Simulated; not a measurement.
# Se8Cr5K, r2SCAN: a self-consistent calculation at fixed positions

Program: an electronic-structure code (development build), plane waves with its own PAW datasets. The cell is a known structure type with other elements put in, then strained and with its atoms displaced. It was generated, and needn't be a real material.

## Input

Lengths are in Å, energies in eV and positions fractional. Keys for the starting density, mixing and convergence are left out.

```yaml
crystal:
  lattice:
    - [-0.024249, 3.694867, -0.082328]
    - [9.217494, -1.910036, -0.019605]
    - [2.358655, 0.182701, -8.726831]
  atoms:
    - { symbol: Se, position: [0.106175, 0.16748, 0.174416] }
    - { symbol: Se, position: [0.944974, 0.834187, 0.825506] }
    - { symbol: Se, position: [0.234209, 0.485156, 0.84968] }
    - { symbol: Se, position: [0.765176, 0.52908, 0.149409] }
    - { symbol: Cr, position: [0.026866, 0.005109, 0.997288] }
    - { symbol: Cr, position: [0.3593, 0.693601, 0.970413] }
    - { symbol: Cr, position: [0.659383, 0.310702, 0.024527] }
    - { symbol: Cr, position: [0.296957, 0.595207, 0.338078] }
    - { symbol: Cr, position: [0.675945, 0.421772, 0.655943] }
    - { symbol: Se, position: [0.571672, 0.151764, 0.846804] }
    - { symbol: Se, position: [0.435411, 0.859652, 0.151896] }
    - { symbol: Se, position: [0.172816, 0.340944, 0.513124] }
    - { symbol: Se, position: [0.824481, 0.675045, 0.48945] }
    - { symbol: K, position: [0.507815, 0.002457, 0.494388] }
kpoints:
  mp_grid: { grid: [5, 2, 2], shift: [0.0, 0.0, 0.5] }
magnetization:
  spin_polarized: false
scf:
  occupations: { method: fermi_dirac }
  lower_state_search: "off"
hamiltonian:
  pseudopotentials: { kind: paw }
  xc: r2scan
basis:
  ecutwfc: 500
```

## Result

- Free energy: -62284.5706 eV per cell, -4448.8979 eV per atom (its zero depends on the PAW datasets)
- Energy extrapolated to zero smearing: -62284.2082 eV per cell
- Valence electrons: 207
- k-points at the start of the run: 10
- Spin: not polarised

Electrons near each atom are the smooth valence density's integral over a sphere (radii in Å: Se 1.40, Cr 1.40, K 1.40). The spheres may overlap, only waves up to 11 Å⁻¹ are summed, and the values aren't ionic charges.

| Atom | Electrons |
|---|---|
| Se 1 | 15.17 |
| Se 2 | 15.16 |
| Se 3 | 15.13 |
| Se 4 | 15.11 |
| Cr 5 | 13.50 |
| Cr 6 | 13.39 |
| Cr 7 | 13.36 |
| Cr 8 | 13.23 |
| Cr 9 | 13.27 |
| Se 10 | 15.22 |
| Se 11 | 15.18 |
| Se 12 | 15.13 |
| Se 13 | 15.12 |
| K 14 | 7.80 |

Long-wave Fourier components of the smooth valence density, as its integral over the cell times exp(-iG·r), in electrons:

| h k l | d, Å | Re | Im |
|---|---|---|---|
| 0 1 0 | 8.869 | -22.3 | 2.16 |
| 0 0 1 | 8.704 | 35.7 | 0.45 |
| 0 1 1 | 7.260 | 31.2 | -2.42 |
| 0 1 -1 | 5.517 | 13.3 | 0.45 |
| 0 2 1 | 4.464 | -20.6 | -1.36 |
| 0 2 0 | 4.434 | 3.30 | -1.88 |
| 0 1 2 | 4.401 | -16.5 | 0.53 |
| 0 0 2 | 4.352 | 23.3 | 0.62 |
| 1 -1 0 | 3.632 | 3.17 | -3.90 |
| 0 2 2 | 3.630 | 10.9 | -0.29 |
| 1 0 0 | 3.597 | -3.03 | -4.22 |
| 0 2 -1 | 3.582 | 20.2 | -2.44 |
| 0 1 -2 | 3.549 | 14.8 | -1.66 |
| 1 0 1 | 3.446 | -15.0 | -1.89 |

This state isn't known to be the ground state.
